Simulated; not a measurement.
# InNHo3, PBE0: a self-consistent calculation at fixed positions

Program: an electronic-structure code (development build), plane waves with its own PAW datasets. The cell matches entry 1533899 of the Crystallography Open Database, at 1.036 times its volume per atom.

## Input

Lengths are in Å, energies in eV and positions fractional. Keys for the starting density, mixing and convergence are left out.

```yaml
crystal:
  lattice:
    - [4.818169, 0.0, 0.0]
    - [0.0, 4.818169, 0.0]
    - [0.0, 0.0, 4.818169]
  atoms:
    - { symbol: In, position: [0.0, 0.0, 0.0] }
    - { symbol: "N", position: [0.5, 0.5, 0.5] }
    - { symbol: Ho, position: [0.5, 0.5, 0.0], spin: 4.0 }
    - { symbol: Ho, position: [0.0, 0.5, 0.5], spin: -4.0 }
    - { symbol: Ho, position: [0.5, 0.0, 0.5], spin: 4.0 }
kpoints:
  mp_grid: { grid: [4, 4, 4], shift: [0, 0, 0] }
magnetization:
  spin_polarized: true
scf:
  occupations: { method: fermi_dirac }
hamiltonian:
  pseudopotentials: { kind: paw }
  xc: pbe0
basis:
  ecutwfc: 420
```

## Result

- Free energy: -39944.2111 eV per cell, -7988.8422 eV per atom (its zero depends on the PAW datasets)
- Energy extrapolated to zero smearing: -39944.2030 eV per cell
- Valence electrons: 81
- k-points at the start of the run: 18
- Spin: collinear
- Total spin moment of the cell: about 4.2 μB

Electrons near each atom are the smooth valence density's integral over a sphere (radii in Å: In 1.40, N 1.02, Ho 1.40). The spheres may overlap, only waves up to 11 Å⁻¹ are summed, and the values aren't ionic charges. The spin moments are the program's own, from other spheres that don't overlap.

| Atom | Electrons | Spin moment, μB |
|---|---|---|
| In 1 | 11.52 | -0.02 |
| N 2 | 4.89 | -0.03 |
| Ho 3 | 18.79 | 4.01 |
| Ho 4 | 18.79 | -4.00 |
| Ho 5 | 18.79 | 4.01 |

Long-wave Fourier components of the smooth valence density, as its integral over the cell times exp(-iG·r), in electrons:

| h k l | d, Å | Re | Im |
|---|---|---|---|
| 0 0 1 | 4.818 | -11.1 | 0.00 |
| 0 1 0 | 4.818 | -11.1 | 0.00 |
| 1 0 0 | 4.818 | -11.1 | 0.00 |
| 0 1 1 | 3.407 | -2.24 | 0.00 |
| 0 1 -1 | 3.407 | -2.24 | 0.00 |
| 1 0 1 | 3.407 | -2.24 | 0.00 |
| 1 0 -1 | 3.407 | -2.24 | 0.00 |
| 1 1 0 | 3.407 | -2.24 | 0.00 |
| 1 -1 0 | 3.407 | -2.24 | 0.00 |
| 1 1 1 | 2.782 | 41.6 | 0.00 |
| 1 1 -1 | 2.782 | 41.6 | 0.00 |
| 1 -1 1 | 2.782 | 41.6 | 0.00 |
| 1 -1 -1 | 2.782 | 41.6 | 0.00 |
| 0 0 2 | 2.409 | 42.6 | 0.00 |

This state isn't known to be the ground state. A hybrid can settle in a wrong state on a partly filled d or f shell, so these values are doubtful.
